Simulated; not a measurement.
# As2Te3, a composed functional +U: a self-consistent calculation at fixed positions

Program: an electronic-structure code (development build), plane waves with its own PAW datasets. The cell is a known structure type with other elements put in, at an estimated volume. It was generated, and needn't be a real material.

## Input

Lengths are in Å, energies in eV and positions fractional. Keys for the starting density, mixing and convergence are left out.

```yaml
crystal:
  lattice:
    - [2.03802, 3.529953, 0.0]
    - [-2.03802, 3.529953, 0.0]
    - [0.0, -2.353302, 9.705135]
  atoms:
    - { symbol: As, position: [0.3988, 0.3988, 0.1964] }
    - { symbol: As, position: [0.6012, 0.6012, 0.8036] }
    - { symbol: Te, position: [0.7872, 0.7872, 0.3616] }
    - { symbol: Te, position: [0.2128, 0.2128, 0.6384] }
    - { symbol: Te, position: [0.0, 0.0, 0.0] }
kpoints:
  mp_grid: { grid: [5, 5, 2], shift: [0.0, 0.0, 0.0] }
magnetization:
  spin_polarized: false
scf:
  occupations: { method: fermi_dirac }
  lower_state_search: "off"
hamiltonian:
  pseudopotentials: { kind: paw }
  xc:
    exchange: { pbe: { weight: 1.0, kappa: 1.036, mu: 0.1886 } }
    correlation: { pbe: { weight: 1.0, beta: 0.0516 } }
  hubbard:
    projectors: all-electron-ortho-atomic
    sites: [{ species: Te, l: p, u_eff: 3.94 }]
basis:
  ecutwfc: 420
```

## Result

- Free energy: -30572.7157 eV per cell, -6114.5431 eV per atom (its zero depends on the PAW datasets)
- Energy extrapolated to zero smearing: -30572.7105 eV per cell
- Valence electrons: 78
- k-points at the start of the run: 18
- Spin: not polarised

Electrons near each atom are the smooth valence density's integral over a sphere (radii in Å: As 1.40, Te 1.40). The spheres may overlap, only waves up to 11 Å⁻¹ are summed, and the values aren't ionic charges.

| Atom | Electrons |
|---|---|
| As 1 | 13.66 |
| As 2 | 13.66 |
| Te 3 | 14.05 |
| Te 4 | 14.05 |
| Te 5 | 14.12 |

Eigenvalues of the Hubbard occupation matrices (for one spin):

- Te 3 5p: 0.68 0.68 0.71
- Te 4 5p: 0.68 0.68 0.71
- Te 5 5p: 0.68 0.74 0.74

Long-wave Fourier components of the smooth valence density, as its integral over the cell times exp(-iG·r), in electrons:

| h k l | d, Å | Re | Im |
|---|---|---|---|
| 0 0 1 | 9.705 | 5.08 | 0.00 |
| 0 0 2 | 4.853 | -10.9 | 0.00 |
| 0 1 0 | 3.504 | -1.97 | 0.00 |
| 1 0 0 | 3.504 | -1.97 | 0.00 |
| 1 1 -1 | 3.504 | -1.96 | 0.00 |
| 0 1 -1 | 3.430 | -1.87 | 0.00 |
| 1 0 -1 | 3.430 | -1.87 | 0.00 |
| 1 1 0 | 3.430 | -1.86 | 0.00 |
| 0 0 3 | 3.235 | 9.63 | 0.00 |
| 0 1 1 | 3.176 | 4.57 | 0.00 |
| 1 0 1 | 3.176 | 4.57 | 0.00 |
| 1 1 -2 | 3.176 | 4.56 | 0.00 |
| 0 1 -2 | 3.019 | 46.7 | 0.00 |
| 1 0 -2 | 3.019 | 46.7 | 0.00 |

This state isn't known to be the ground state.
